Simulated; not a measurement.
# Ge4Cl4Te4, a composed functional: a self-consistent calculation at fixed positions

Program: an electronic-structure code (development build), plane waves with its own PAW datasets. The cell is a known structure type with other elements put in, at an estimated volume, with no exact symmetry. It was generated, and needn't be a real material.

## Input

Lengths are in Å, energies in eV and positions fractional. Keys for the starting density, mixing and convergence are left out.

```yaml
crystal:
  lattice:
    - [5.80221482, 0.00556163, -0.03481452]
    - [0.01374766, 14.16888828, 0.07472338]
    - [-0.02428408, 0.02108579, 3.97771167]
  atoms:
    - { symbol: Ge, position: [0.0441, 0.307588, 0.938865] }
    - { symbol: Ge, position: [0.982196, 0.699606, 0.975842] }
    - { symbol: Ge, position: [0.519129, 0.182346, 0.525671] }
    - { symbol: Ge, position: [0.465256, 0.816217, 0.563913] }
    - { symbol: Cl, position: [0.311652, 0.435453, 0.024397] }
    - { symbol: Cl, position: [0.729703, 0.549442, 0.006527] }
    - { symbol: Cl, position: [0.770581, 0.069591, 0.506656] }
    - { symbol: Cl, position: [0.278801, 0.925071, 0.520069] }
    - { symbol: Te, position: [0.249728, 0.158485, 0.038154] }
    - { symbol: Te, position: [0.795059, 0.839946, 0.979824] }
    - { symbol: Te, position: [0.71159, 0.345244, 0.508331] }
    - { symbol: Te, position: [0.2384, 0.669774, 0.430221] }
kpoints:
  mp_grid: { grid: [3, 2, 5], shift: [0.0, 0.5, 0.5] }
magnetization:
  spin_polarized: false
scf:
  occupations: { method: cold, width: 0.2582 }
  lower_state_search: "off"
hamiltonian:
  pseudopotentials: { kind: paw }
  xc: { exchange: { b88: 0.24, slater: 0.76 }, correlation: lda }
basis:
  ecutwfc: 420
```

## Result

- Free energy: -48745.4173 eV per cell, -4062.1181 eV per atom (its zero depends on the PAW datasets)
- Energy extrapolated to zero smearing: -48745.4003 eV per cell
- Valence electrons: 148
- k-points at the start of the run: 15
- Spin: not polarised

Electrons near each atom are the smooth valence density's integral over a sphere (radii in Å: Ge 1.40, Cl 1.28, Te 1.40). The spheres may overlap, only waves up to 11 Å⁻¹ are summed, and the values aren't ionic charges.

| Atom | Electrons |
|---|---|
| Ge 1 | 12.91 |
| Ge 2 | 13.31 |
| Ge 3 | 13.21 |
| Ge 4 | 13.62 |
| Cl 5 | 6.13 |
| Cl 6 | 6.11 |
| Cl 7 | 6.23 |
| Cl 8 | 6.48 |
| Te 9 | 14.32 |
| Te 10 | 14.34 |
| Te 11 | 14.09 |
| Te 12 | 14.27 |

Long-wave Fourier components of the smooth valence density, as its integral over the cell times exp(-iG·r), in electrons:

| h k l | d, Å | Re | Im |
|---|---|---|---|
| 0 1 0 | 14.168 | 1.98 | 0.70 |
| 0 2 0 | 7.084 | -44.7 | 2.96 |
| 1 0 0 | 5.802 | -1.82 | -3.46 |
| 1 1 0 | 5.373 | -11.2 | 5.73 |
| 1 -1 0 | 5.365 | -12.5 | -8.41 |
| 0 3 0 | 4.723 | -5.46 | -6.15 |
| 1 2 0 | 4.493 | -28.3 | 3.63 |
| 1 -2 0 | 4.484 | 17.7 | 7.29 |
| 0 0 1 | 3.977 | 0.92 | 6.10 |
| 0 1 1 | 3.840 | -8.15 | 4.76 |
| 0 1 -1 | 3.819 | -9.65 | -1.76 |
| 1 3 0 | 3.666 | 34.3 | -1.96 |
| 1 -3 0 | 3.659 | 33.0 | -1.02 |
| 0 4 0 | 3.542 | -24.9 | 1.46 |

This state isn't known to be the ground state.
